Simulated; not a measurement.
# Ca2Ni2Ga4, PBE: a self-consistent calculation at fixed positions

Program: an electronic-structure code (development build), plane waves with its own PAW datasets. The cell is strained, with displaced atoms. It was generated, and needn't be a real material.

## Input

Lengths are in Å, energies in eV and positions fractional. Keys for the starting density, mixing and convergence are left out.

```yaml
crystal:
  lattice:
    - [4.00105, -0.006272, -0.0066]
    - [2.008535, -5.152035, -0.008471]
    - [0.011319, -0.006945, -6.909717]
  atoms:
    - { symbol: Ca, position: [0.412137, 0.108471, 0.220589] }
    - { symbol: Ca, position: [0.556579, 0.868135, 0.756461] }
    - { symbol: Ni, position: [0.309405, 0.430765, 0.756058] }
    - { symbol: Ni, position: [0.72769, 0.590926, 0.251807] }
    - { symbol: Ga, position: [0.153212, 0.677656, 0.423134] }
    - { symbol: Ga, position: [0.849896, 0.318528, 0.920818] }
    - { symbol: Ga, position: [0.846467, 0.327148, 0.55562] }
    - { symbol: Ga, position: [0.173668, 0.695613, 0.047591] }
kpoints:
  mp_grid: { grid: [5, 4, 3], shift: [0.0, 0.0, 0.5] }
magnetization:
  spin_polarized: false
scf:
  occupations: { method: fermi_dirac }
  lower_state_search: "off"
hamiltonian:
  pseudopotentials: { kind: paw }
  xc: pbe
basis:
  ecutwfc: 420
```

## Result

- Free energy: -30448.7573 eV per cell, -3806.0947 eV per atom (its zero depends on the PAW datasets)
- Energy extrapolated to zero smearing: -30448.6887 eV per cell
- Valence electrons: 108
- k-points at the start of the run: 31
- Spin: not polarised

Electrons near each atom are the smooth valence density's integral over a sphere (radii in Å: Ca 1.40, Ni 1.38, Ga 1.40). The spheres may overlap, only waves up to 11 Å⁻¹ are summed, and the values aren't ionic charges.

| Atom | Electrons |
|---|---|
| Ca 1 | 8.55 |
| Ca 2 | 8.55 |
| Ni 3 | 17.89 |
| Ni 4 | 17.87 |
| Ga 5 | 12.24 |
| Ga 6 | 12.27 |
| Ga 7 | 12.18 |
| Ga 8 | 12.23 |

Long-wave Fourier components of the smooth valence density, as its integral over the cell times exp(-iG·r), in electrons:

| h k l | d, Å | Re | Im |
|---|---|---|---|
| 0 0 1 | 6.910 | 2.53 | 0.86 |
| 0 1 0 | 5.149 | -35.7 | 3.33 |
| 0 1 1 | 4.133 | 22.7 | -1.73 |
| 0 1 -1 | 4.125 | -18.1 | 2.72 |
| 1 1 0 | 3.733 | 1.86 | -2.39 |
| 1 0 0 | 3.725 | 2.82 | -1.07 |
| 0 0 2 | 3.455 | -14.7 | 4.16 |
| 1 1 1 | 3.290 | -10.0 | 5.96 |
| 1 0 1 | 3.282 | 7.50 | -6.04 |
| 1 1 -1 | 3.279 | 11.6 | -4.64 |
| 1 0 -1 | 3.276 | -11.8 | 0.20 |
| 0 1 2 | 2.872 | 4.51 | -5.78 |
| 0 1 -2 | 2.866 | 7.36 | 3.02 |
| 1 2 0 | 2.609 | -20.7 | -2.37 |

This state isn't known to be the ground state.
